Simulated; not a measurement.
# Ru4Sb4, PBE: a self-consistent calculation at fixed positions

Program: an electronic-structure code (development build), plane waves with its own PAW datasets. The cell is strained, with displaced atoms. It was generated, and needn't be a real material.

## Input

Lengths are in Å, energies in eV and positions fractional. Keys for the starting density, mixing and convergence are left out.

```yaml
crystal:
  lattice:
    - [5.820123, 0.004599, -0.003372]
    - [0.002856, 3.624947, 0.004151]
    - [-0.003722, 0.007377, 6.426656]
  atoms:
    - { symbol: Ru, position: [0.000856, 0.263979, 0.194197], spin: 2.0 }
    - { symbol: Ru, position: [0.495337, 0.800211, 0.700798], spin: 2.0 }
    - { symbol: Ru, position: [0.524618, 0.322727, 0.31771], spin: 2.0 }
    - { symbol: Ru, position: [0.014496, 0.73675, 0.801322], spin: 2.0 }
    - { symbol: Sb, position: [0.190697, 0.24583, 0.571979], spin: 0.0 }
    - { symbol: Sb, position: [0.312343, 0.76577, 0.1002], spin: 0.0 }
    - { symbol: Sb, position: [0.696697, 0.284449, 0.924821], spin: 0.0 }
    - { symbol: Sb, position: [0.815395, 0.755869, 0.430361], spin: 0.0 }
kpoints:
  mp_grid: { grid: [3, 5, 3], shift: [0.5, 0.5, 0.5] }
magnetization:
  spin_polarized: true
scf:
  occupations: { method: fermi_dirac, width: 0.0961 }
hamiltonian:
  pseudopotentials: { kind: paw }
  xc: pbe
basis:
  ecutwfc: 420
```

## Result

- Free energy: -49451.9569 eV per cell, -6181.4946 eV per atom (its zero depends on the PAW datasets)
- Energy extrapolated to zero smearing: -49451.8697 eV per cell
- Valence electrons: 124
- k-points at the start of the run: 23
- Spin: collinear, with every site's spin moment under 0.01 μB

Electrons near each atom are the smooth valence density's integral over a sphere (radii in Å: Ru 1.40, Sb 1.40). The spheres may overlap, only waves up to 11 Å⁻¹ are summed, and the values aren't ionic charges.

| Atom | Electrons |
|---|---|
| Ru 1 | 15.55 |
| Ru 2 | 15.46 |
| Ru 3 | 15.59 |
| Ru 4 | 15.49 |
| Sb 5 | 13.56 |
| Sb 6 | 13.47 |
| Sb 7 | 13.50 |
| Sb 8 | 13.60 |

Long-wave Fourier components of the smooth valence density, as its integral over the cell times exp(-iG·r), in electrons:

| h k l | d, Å | Re | Im |
|---|---|---|---|
| 0 0 1 | 6.427 | -2.19 | -0.83 |
| 1 0 0 | 5.820 | 0.78 | 0.47 |
| 1 0 -1 | 4.316 | 1.40 | -0.09 |
| 1 0 1 | 4.311 | 3.64 | 0.22 |
| 0 1 0 | 3.625 | -3.97 | 0.77 |
| 0 0 2 | 3.213 | -11.3 | -0.18 |
| 0 1 1 | 3.160 | -20.4 | 5.57 |
| 0 1 -1 | 3.154 | 17.9 | -5.79 |
| 1 1 0 | 3.079 | 2.51 | -4.17 |
| 1 -1 0 | 3.075 | -2.36 | -2.38 |
| 2 0 0 | 2.910 | 12.1 | -2.96 |
| 1 0 -2 | 2.814 | 27.1 | 3.33 |
| 1 0 2 | 2.812 | -25.9 | 1.37 |
| 1 1 1 | 2.778 | 23.4 | -10.4 |

This state isn't known to be the ground state.
